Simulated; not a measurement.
# TmSb, PBE: a self-consistent calculation at fixed positions

Program: an electronic-structure code (development build), plane waves with its own PAW datasets. The cell is a known structure type with other elements put in, at an estimated volume. It was generated, and needn't be a real material.

## Input

Lengths are in Å, energies in eV and positions fractional. Keys for the starting density, mixing and convergence are left out.

```yaml
crystal:
  lattice:
    - [0.0, 3.130464, 3.130464]
    - [3.130464, 0.0, 3.130464]
    - [3.130464, 3.130464, 0.0]
  atoms:
    - { symbol: Tm, position: [0.0, 0.0, 0.0] }
    - { symbol: Sb, position: [0.5, 0.5, 0.5] }
kpoints:
  mp_grid: { grid: [5, 5, 5], shift: [0.0, 0.0, 0.0] }
magnetization:
  spin_polarized: false
scf:
  occupations: { method: gaussian, width: 0.2986 }
  lower_state_search: "off"
hamiltonian:
  pseudopotentials: { kind: paw }
  xc: pbe
basis:
  ecutwfc: 420
```

## Result

- Free energy: -19397.7901 eV per cell, -9698.8951 eV per atom (its zero depends on the PAW datasets)
- Energy extrapolated to zero smearing: -19397.5600 eV per cell
- Valence electrons: 38
- k-points at the start of the run: 10
- Spin: not polarised

Electrons near each atom are the smooth valence density's integral over a sphere (radii in Å: Tm 1.40, Sb 1.40). The spheres may overlap, only waves up to 11 Å⁻¹ are summed, and the values aren't ionic charges.

| Atom | Electrons |
|---|---|
| Tm 1 | 20.85 |
| Sb 2 | 13.32 |

Long-wave Fourier components of the smooth valence density, as its integral over the cell times exp(-iG·r), in electrons:

| h k l | d, Å | Re | Im |
|---|---|---|---|
| 0 0 1 | 3.615 | 7.03 | 0.00 |
| 0 1 0 | 3.615 | 7.03 | 0.00 |
| 1 0 0 | 3.615 | 7.03 | 0.00 |
| 1 1 1 | 3.615 | 7.03 | 0.00 |
| 0 1 1 | 3.131 | 25.3 | 0.00 |
| 1 0 1 | 3.131 | 25.3 | 0.00 |
| 1 1 0 | 3.131 | 25.3 | 0.00 |
| 1 -1 0 | 2.214 | 19.3 | 0.00 |
| 0 1 -1 | 2.214 | 19.3 | 0.00 |
| 1 0 -1 | 2.214 | 19.3 | 0.00 |
| 1 2 1 | 2.214 | 19.3 | 0.00 |
| 2 1 1 | 2.214 | 19.3 | 0.00 |
| 1 1 2 | 2.214 | 19.3 | 0.00 |
| 0 2 1 | 1.888 | 5.62 | 0.00 |

This state isn't known to be the ground state.
